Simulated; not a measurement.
# Ni2F4, a composed functional: a self-consistent calculation at fixed positions

Program: an electronic-structure code (development build), plane waves with its own PAW datasets. The cell is a known structure type with other elements put in, at an estimated volume. It was generated, and needn't be a real material.

## Input

Lengths are in Å, energies in eV and positions fractional. Keys for the starting density, mixing and convergence are left out.

```yaml
crystal:
  lattice:
    - [4.72425252, 0.0, 0.0]
    - [0.0, 4.72425252, 0.0]
    - [0.0, 0.0, 3.04681512]
  atoms:
    - { symbol: Ni, position: [0.0, 0.0, 0.0], spin: 2.0 }
    - { symbol: Ni, position: [0.5, 0.5, 0.5], spin: -2.0 }
    - { symbol: F, position: [0.3045, 0.3045, 0.0] }
    - { symbol: F, position: [0.1955, 0.8045, 0.5] }
    - { symbol: F, position: [0.6955, 0.6955, 0.0] }
    - { symbol: F, position: [0.8045, 0.1955, 0.5] }
kpoints:
  mp_grid: { grid: [4, 4, 6], shift: [0, 0, 0] }
magnetization:
  spin_polarized: true
scf:
  occupations: { method: gaussian, width: 0.2879 }
hamiltonian:
  pseudopotentials: { kind: paw }
  xc: { exchange: pbe, correlation: pbe, exx: { coeff: 0.25 } }
basis:
  ecutwfc: 420
```

## Result

- Free energy: -14911.9562 eV per cell, -2485.3260 eV per atom (its zero depends on the PAW datasets)
- Energy extrapolated to zero smearing: -14911.9562 eV per cell
- Valence electrons: 64
- k-points at the start of the run: 28
- Spin: collinear
- Total spin moment of the cell: about 0.0 μB

Electrons near each atom are the smooth valence density's integral over a sphere (radii in Å: Ni 1.38, F 0.96). The spheres may overlap, only waves up to 11 Å⁻¹ are summed, and the values aren't ionic charges. The spin moments are the program's own, from other spheres that don't overlap.

| Atom | Electrons | Spin moment, μB |
|---|---|---|
| Ni 1 | 17.55 | 1.76 |
| Ni 2 | 17.55 | -1.76 |
| F 3 | 6.78 | -0.03 |
| F 4 | 6.78 | 0.03 |
| F 5 | 6.78 | -0.03 |
| F 6 | 6.78 | 0.03 |

Long-wave Fourier components of the smooth valence density, as its integral over the cell times exp(-iG·r), in electrons:

| h k l | d, Å | Re | Im |
|---|---|---|---|
| 1 1 0 | 3.341 | 30.5 | 0.00 |
| 1 -1 0 | 3.341 | 30.5 | 0.00 |
| 0 1 1 | 2.561 | 18.1 | 0.00 |
| 0 1 -1 | 2.561 | 18.1 | 0.00 |
| 1 0 1 | 2.561 | 18.1 | 0.00 |
| 1 0 -1 | 2.561 | 18.1 | 0.00 |
| 0 2 0 | 2.362 | 9.16 | 0.00 |
| 2 0 0 | 2.362 | 9.16 | 0.00 |
| 1 1 1 | 2.251 | -16.0 | 0.00 |
| 1 1 -1 | 2.251 | -16.0 | 0.00 |
| 1 -1 1 | 2.251 | 16.0 | 0.00 |
| 1 -1 -1 | 2.251 | 16.0 | 0.00 |
| 1 2 0 | 2.113 | 10.1 | 0.00 |
| 1 -2 0 | 2.113 | -10.1 | 0.00 |

This state isn't known to be the ground state.
